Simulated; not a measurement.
# Cu2Gd, HSE06: a self-consistent calculation at fixed positions

Program: an electronic-structure code (development build), plane waves with its own PAW datasets. The cell is a known structure type with other elements put in, at an estimated volume. It was generated, and needn't be a real material.

## Input

Lengths are in Å, energies in eV and positions fractional. Keys for the starting density, mixing and convergence are left out.

```yaml
crystal:
  lattice:
    - [0.0, 3.45812, 0.0]
    - [3.45812, 0.0, 0.0]
    - [1.72906, 1.72906, -4.32011]
  atoms:
    - { symbol: Cu, position: [0.327, 0.327, 0.346] }
    - { symbol: Cu, position: [0.673, 0.673, 0.654] }
    - { symbol: Gd, position: [0.0, 0.0, 0.0] }
kpoints:
  mp_grid: { grid: [3, 3, 3], shift: [0, 0, 0] }
magnetization:
  spin_polarized: false
scf:
  occupations: { method: fermi_dirac }
hamiltonian:
  pseudopotentials: { kind: paw }
  xc: hse06
basis:
  ecutwfc: 420
```

## Result

The hybrid ran on the mesh above. Its free energy and density were then corrected to a 6×6×4 mesh, by adding the change that a PBE run showed between the two meshes.

- Free energy: -22573.5026 eV per cell, -7524.5009 eV per atom (its zero depends on the PAW datasets)
- Valence electrons: 56
- Spin: not polarised

Electrons near each atom are the smooth valence density's integral over a sphere (radii in Å: Cu 1.40, Gd 1.40). The spheres may overlap, only waves up to 11 Å⁻¹ are summed, and the values aren't ionic charges.

| Atom | Electrons |
|---|---|
| Cu 1 | 18.52 |
| Cu 2 | 18.52 |
| Gd 3 | 15.90 |

Long-wave Fourier components of the smooth valence density, as the integral over the cell of the density times exp(-iG·r), in electrons:

| h k l | d, Å | Re | Im |
|---|---|---|---|
| 0 0 1 | 4.320 | -5.31 | 0.00 |
| 0 1 0 | 3.211 | -2.88 | 0.00 |
| 1 0 0 | 3.211 | -2.87 | 0.00 |
| 0 1 1 | 3.211 | -2.88 | 0.00 |
| 1 0 1 | 3.211 | -2.87 | 0.00 |
| 1 1 1 | 2.445 | 35.0 | 0.00 |
| 1 -1 0 | 2.445 | 34.9 | 0.00 |
| 0 1 2 | 2.213 | 32.1 | 0.00 |
| 0 1 -1 | 2.213 | 32.1 | 0.00 |
| 1 0 2 | 2.213 | 32.1 | 0.00 |
| 1 0 -1 | 2.213 | 32.1 | 0.00 |
| 0 0 2 | 2.160 | -1.18 | 0.00 |
| 1 1 0 | 2.128 | -6.16 | 0.00 |
| 1 1 2 | 2.128 | -6.16 | 0.00 |

A later search on this cell and these settings reached a lower state, so the state above isn't the ground state. Spin polarisation was switched off, and a magnetic state may lie much lower.
